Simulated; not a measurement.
# P2V6As2, PBE: a self-consistent calculation at fixed positions

Program: an electronic-structure code (development build), plane waves with its own PAW datasets. The cell is a known structure type with other elements put in, then strained and with its atoms displaced. It was generated, and needn't be a real material.

## Input

Lengths are in Å, energies in eV and positions fractional. Keys for the starting density, mixing and convergence are left out.

```yaml
crystal:
  lattice:
    - [3.25828, -0.055006, -0.019524]
    - [1.718296, -5.407455, -0.019907]
    - [0.048054, -0.015405, -8.165508]
  atoms:
    - { symbol: P, position: [0.496427, 0.995896, 0.000561] }
    - { symbol: P, position: [0.496964, 0.001502, 0.499821] }
    - { symbol: V, position: [0.118795, 0.748242, 0.947012] }
    - { symbol: V, position: [0.875881, 0.258079, 0.45148] }
    - { symbol: V, position: [0.871002, 0.264826, 0.05218] }
    - { symbol: V, position: [0.137916, 0.741756, 0.552521] }
    - { symbol: As, position: [0.743376, 0.491527, 0.754114] }
    - { symbol: As, position: [0.236254, 0.50757, 0.255835] }
    - { symbol: V, position: [0.453415, 0.096575, 0.751577] }
    - { symbol: V, position: [0.550516, 0.899375, 0.25222] }
kpoints:
  mp_grid: { grid: [6, 4, 3], shift: [0.0, 0.5, 0.5] }
magnetization:
  spin_polarized: false
scf:
  occupations: { method: fermi_dirac }
  lower_state_search: "off"
hamiltonian:
  pseudopotentials: { kind: paw }
  xc: pbe
basis:
  ecutwfc: 420
```

## Result

- Free energy: -28700.2219 eV per cell, -2870.0222 eV per atom (its zero depends on the PAW datasets)
- Energy extrapolated to zero smearing: -28700.0303 eV per cell
- Valence electrons: 118
- k-points at the start of the run: 36
- Spin: not polarised

Electrons near each atom are the smooth valence density's integral over a sphere (radii in Å: P 1.39, V 1.40, As 1.40). The spheres may overlap, only waves up to 11 Å⁻¹ are summed, and the values aren't ionic charges.

| Atom | Electrons |
|---|---|
| P 1 | 6.15 |
| P 2 | 6.16 |
| V 3 | 12.62 |
| V 4 | 12.59 |
| V 5 | 12.48 |
| V 6 | 12.54 |
| As 7 | 14.25 |
| As 8 | 14.25 |
| V 9 | 12.67 |
| V 10 | 12.67 |

Long-wave Fourier components of the smooth valence density, as its integral over the cell times exp(-iG·r), in electrons:

| h k l | d, Å | Re | Im |
|---|---|---|---|
| 0 0 1 | 8.165 | -0.30 | 0.34 |
| 0 1 0 | 5.378 | -2.61 | 0.27 |
| 0 1 1 | 4.498 | 0.14 | 0.45 |
| 0 1 -1 | 4.484 | 0.03 | -0.36 |
| 0 0 2 | 4.082 | -5.81 | 1.64 |
| 0 1 2 | 3.257 | 9.21 | -0.89 |
| 0 1 -2 | 3.246 | 10.0 | 0.14 |
| 1 1 0 | 3.146 | 3.65 | -0.71 |
| 1 0 0 | 3.088 | 4.07 | 0.02 |
| 1 1 1 | 2.948 | 6.53 | 1.50 |
| 1 1 -1 | 2.924 | -7.48 | -1.89 |
| 1 0 1 | 2.898 | -6.82 | 0.13 |
| 1 0 -1 | 2.879 | 7.69 | 2.51 |
| 0 0 3 | 2.722 | -0.10 | 0.36 |

This state isn't known to be the ground state.
